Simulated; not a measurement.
# Ag4Si4, r2SCAN with spin-orbit coupling: a self-consistent calculation at fixed positions

Program: an electronic-structure code (development build), plane waves with its own PAW datasets. The cell is a known structure type with other elements put in, then strained and with its atoms displaced. It was generated, and needn't be a real material.

## Input

Lengths are in Å, energies in eV and positions fractional. Keys for the starting density, mixing and convergence are left out.

```yaml
crystal:
  lattice:
    - [4.89362, -0.031693, 0.017404]
    - [-0.031693, 4.921258, 0.04063]
    - [0.017404, 0.04063, 4.974056]
  atoms:
    - { symbol: Ag, position: [0.128409, 0.12877, 0.155273] }
    - { symbol: Ag, position: [0.34683, 0.865183, 0.651952] }
    - { symbol: Ag, position: [0.666103, 0.371229, 0.917931] }
    - { symbol: Ag, position: [0.879466, 0.654304, 0.338552] }
    - { symbol: Si, position: [0.848303, 0.879993, 0.842235] }
    - { symbol: Si, position: [0.65629, 0.177781, 0.285855] }
    - { symbol: Si, position: [0.347189, 0.683349, 0.172313] }
    - { symbol: Si, position: [0.168161, 0.393917, 0.643573] }
kpoints:
  mp_grid: { grid: [4, 4, 4], shift: [0.0, 0.5, 0.0] }
magnetization:
  noncollinear: true
  spin_orbit: true
scf:
  occupations: { method: fermi_dirac }
hamiltonian:
  pseudopotentials: { kind: paw_fr }
  xc: r2scan
basis:
  ecutwfc: 500
```

## Result

- Free energy: -32933.2287 eV per cell, -4116.6536 eV per atom (its zero depends on the PAW datasets)
- Energy extrapolated to zero smearing: -32933.1744 eV per cell
- Valence electrons: 92
- k-points at the start of the run: 32
- Spin: spinor wavefunctions, with every site's spin moment under 0.01 μB

Electrons near each atom are the smooth valence density's integral over a sphere (radii in Å: Ag 1.40, Si 1.40). The spheres may overlap, only waves up to 11 Å⁻¹ are summed, and the values aren't ionic charges.

| Atom | Electrons |
|---|---|
| Ag 1 | 18.49 |
| Ag 2 | 18.36 |
| Ag 3 | 18.59 |
| Ag 4 | 18.46 |
| Si 5 | 3.44 |
| Si 6 | 3.95 |
| Si 7 | 3.51 |
| Si 8 | 3.36 |

Long-wave Fourier components of the smooth valence density, as its integral over the cell times exp(-iG·r), in electrons:

| h k l | d, Å | Re | Im |
|---|---|---|---|
| 0 0 1 | 4.973 | 5.65 | -6.53 |
| 0 1 0 | 4.920 | 1.51 | 2.25 |
| 1 0 0 | 4.893 | 5.38 | 0.03 |
| 0 1 1 | 3.527 | -5.63 | -23.0 |
| 1 0 1 | 3.501 | 1.73 | -16.5 |
| 1 -1 0 | 3.492 | -2.25 | -25.7 |
| 1 0 -1 | 3.475 | -4.99 | 30.5 |
| 0 1 -1 | 3.469 | -0.81 | -25.7 |
| 1 1 0 | 3.447 | 3.23 | -24.4 |
| 1 -1 -1 | 2.867 | 13.9 | 18.0 |
| 1 1 1 | 2.856 | 18.1 | 12.9 |
| 1 -1 1 | 2.849 | 6.58 | -24.1 |
| 1 1 -1 | 2.811 | 12.4 | -20.3 |
| 0 0 2 | 2.487 | -7.77 | -1.56 |

This state isn't known to be the ground state.
